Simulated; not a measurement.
# K4Ge2As4, a composed functional: a self-consistent calculation at fixed positions

Program: an electronic-structure code (development build), plane waves with its own PAW datasets. The cell is strained, with displaced atoms. It was generated, and needn't be a real material.

## Input

Lengths are in Å, energies in eV and positions fractional. Keys for the starting density, mixing and convergence are left out.

```yaml
crystal:
  lattice:
    - [-0.000652, -0.001994, 6.592102]
    - [6.690625, -3.541728, 3.296459]
    - [6.688215, 3.535938, -3.297783]
  atoms:
    - { symbol: K, position: [0.372033, 0.944767, 0.697301] }
    - { symbol: K, position: [0.662563, 0.944136, 0.33115] }
    - { symbol: K, position: [0.149436, 0.728042, 0.006553] }
    - { symbol: K, position: [0.859451, 0.304497, 0.996941] }
    - { symbol: Ge, position: [0.16751, 0.556332, 0.468501] }
    - { symbol: Ge, position: [0.728798, 0.492761, 0.494422] }
    - { symbol: As, position: [0.31016, 0.790758, 0.401188] }
    - { symbol: As, position: [0.691426, 0.204315, 0.556335] }
    - { symbol: As, position: [0.18714, 0.433513, 0.78337] }
    - { symbol: As, position: [0.854498, 0.549473, 0.224203] }
kpoints:
  mp_grid: { grid: [4, 3, 3], shift: [0.0, 0.0, 0.0] }
magnetization:
  spin_polarized: false
scf:
  occupations: { method: fermi_dirac }
  lower_state_search: "off"
hamiltonian:
  pseudopotentials: { kind: paw }
  xc: { exchange: { rpbe: 0.14, slater: 0.86 }, correlation: lyp }
basis:
  ecutwfc: 420
```

## Result

- Free energy: -33358.3237 eV per cell, -3335.8324 eV per atom (its zero depends on the PAW datasets)
- Energy extrapolated to zero smearing: -33358.3061 eV per cell
- Valence electrons: 124
- k-points at the start of the run: 19
- Spin: not polarised

Electrons near each atom are the smooth valence density's integral over a sphere (radii in Å: K 1.40, Ge 1.40, As 1.40). The spheres may overlap, only waves up to 11 Å⁻¹ are summed, and the values aren't ionic charges.

| Atom | Electrons |
|---|---|
| K 1 | 7.82 |
| K 2 | 7.86 |
| K 3 | 7.84 |
| K 4 | 7.82 |
| Ge 5 | 13.07 |
| Ge 6 | 12.93 |
| As 7 | 14.12 |
| As 8 | 13.95 |
| As 9 | 13.97 |
| As 10 | 14.11 |

Long-wave Fourier components of the smooth valence density, as its integral over the cell times exp(-iG·r), in electrons:

| h k l | d, Å | Re | Im |
|---|---|---|---|
| 0 1 1 | 6.689 | 26.8 | -1.08 |
| 0 1 0 | 6.257 | -31.8 | 8.03 |
| 0 0 1 | 6.253 | -34.8 | -5.80 |
| 1 0 -1 | 5.914 | -0.31 | -1.30 |
| 1 1 0 | 5.913 | 1.21 | -1.43 |
| 1 1 -1 | 4.825 | 1.27 | -2.48 |
| 1 0 0 | 4.822 | 7.73 | 0.51 |
| 1 2 0 | 3.914 | 19.4 | -1.85 |
| 1 -1 -1 | 3.913 | 30.8 | -2.95 |
| 1 0 -2 | 3.912 | -19.3 | 8.54 |
| 1 1 1 | 3.910 | -19.6 | -0.32 |
| 0 2 1 | 3.774 | -23.5 | 6.22 |
| 0 1 2 | 3.771 | -22.5 | -6.70 |
| 1 -1 -2 | 3.694 | -2.69 | -3.86 |

This state isn't known to be the ground state.
